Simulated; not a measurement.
# O4CaGeLi2, r2SCAN: a self-consistent calculation at fixed positions

Program: an electronic-structure code (development build), plane waves with its own PAW datasets. The cell is strained, with displaced atoms. It was generated, and needn't be a real material.

## Input

Lengths are in Å, energies in eV and positions fractional. Keys for the starting density, mixing and convergence are left out.

```yaml
crystal:
  lattice:
    - [-2.565441, 2.636733, 3.327891]
    - [2.553068, -2.60389, 3.292644]
    - [2.517189, 2.555639, -3.302289]
  atoms:
    - { symbol: O, position: [0.346284, 0.341353, 0.386229] }
    - { symbol: O, position: [0.716634, 0.145881, 0.107801] }
    - { symbol: O, position: [0.945635, 0.905627, 0.590972] }
    - { symbol: O, position: [0.051832, 0.670905, 0.98379] }
    - { symbol: Ca, position: [0.475101, 0.46085, 0.969252] }
    - { symbol: Ge, position: [0.023928, 0.007702, 0.018064] }
    - { symbol: Li, position: [0.767072, 0.273959, 0.50548] }
    - { symbol: Li, position: [0.259435, 0.708906, 0.508278] }
kpoints:
  mp_grid: { grid: [5, 5, 5], shift: [0.5, 0.5, 0.0] }
magnetization:
  spin_polarized: false
scf:
  occupations: { method: cold, width: 0.0345 }
  lower_state_search: "off"
hamiltonian:
  pseudopotentials: { kind: paw }
  xc: r2scan
basis:
  ecutwfc: 500
```

## Result

- Free energy: -8816.5707 eV per cell, -1102.0713 eV per atom (its zero depends on the PAW datasets)
- Energy extrapolated to zero smearing: -8816.5707 eV per cell
- Valence electrons: 54
- k-points at the start of the run: 63
- Spin: not polarised

Electrons near each atom are the smooth valence density's integral over a sphere (radii in Å: O 0.95, Ca 1.40, Ge 1.40, Li 1.40). The spheres may overlap, only waves up to 11 Å⁻¹ are summed, and the values aren't ionic charges.

| Atom | Electrons |
|---|---|
| O 1 | 5.94 |
| O 2 | 5.78 |
| O 3 | 5.79 |
| O 4 | 5.92 |
| Ca 5 | 8.53 |
| Ge 6 | 15.89 |
| Li 7 | 4.60 |
| Li 8 | 3.57 |

Long-wave Fourier components of the smooth valence density, as the integral over the cell of the density times exp(-iG·r), in electrons:

| h k l | d, Å | Re | Im |
|---|---|---|---|
| 1 0 0 | 4.105 | 10.0 | -1.76 |
| 0 1 -1 | 4.066 | 11.0 | 0.67 |
| 1 0 -1 | 4.032 | 6.36 | -1.91 |
| 0 1 0 | 4.018 | 5.46 | -3.32 |
| 1 -1 0 | 3.662 | 14.5 | -3.81 |
| 0 0 1 | 3.594 | 13.4 | -3.05 |
| 1 1 -1 | 3.310 | 9.95 | 0.62 |
| 1 -1 1 | 2.596 | 6.29 | -0.95 |
| 1 -1 -1 | 2.535 | 2.62 | -3.49 |
| 2 0 -1 | 2.467 | 14.9 | -15.1 |
| 0 2 -1 | 2.444 | 14.6 | -12.3 |
| 1 1 0 | 2.440 | 18.5 | 13.6 |
| 1 1 -2 | 2.429 | 15.6 | 12.9 |
| 2 -1 0 | 2.204 | 1.38 | -9.76 |

This state isn't known to be the ground state.
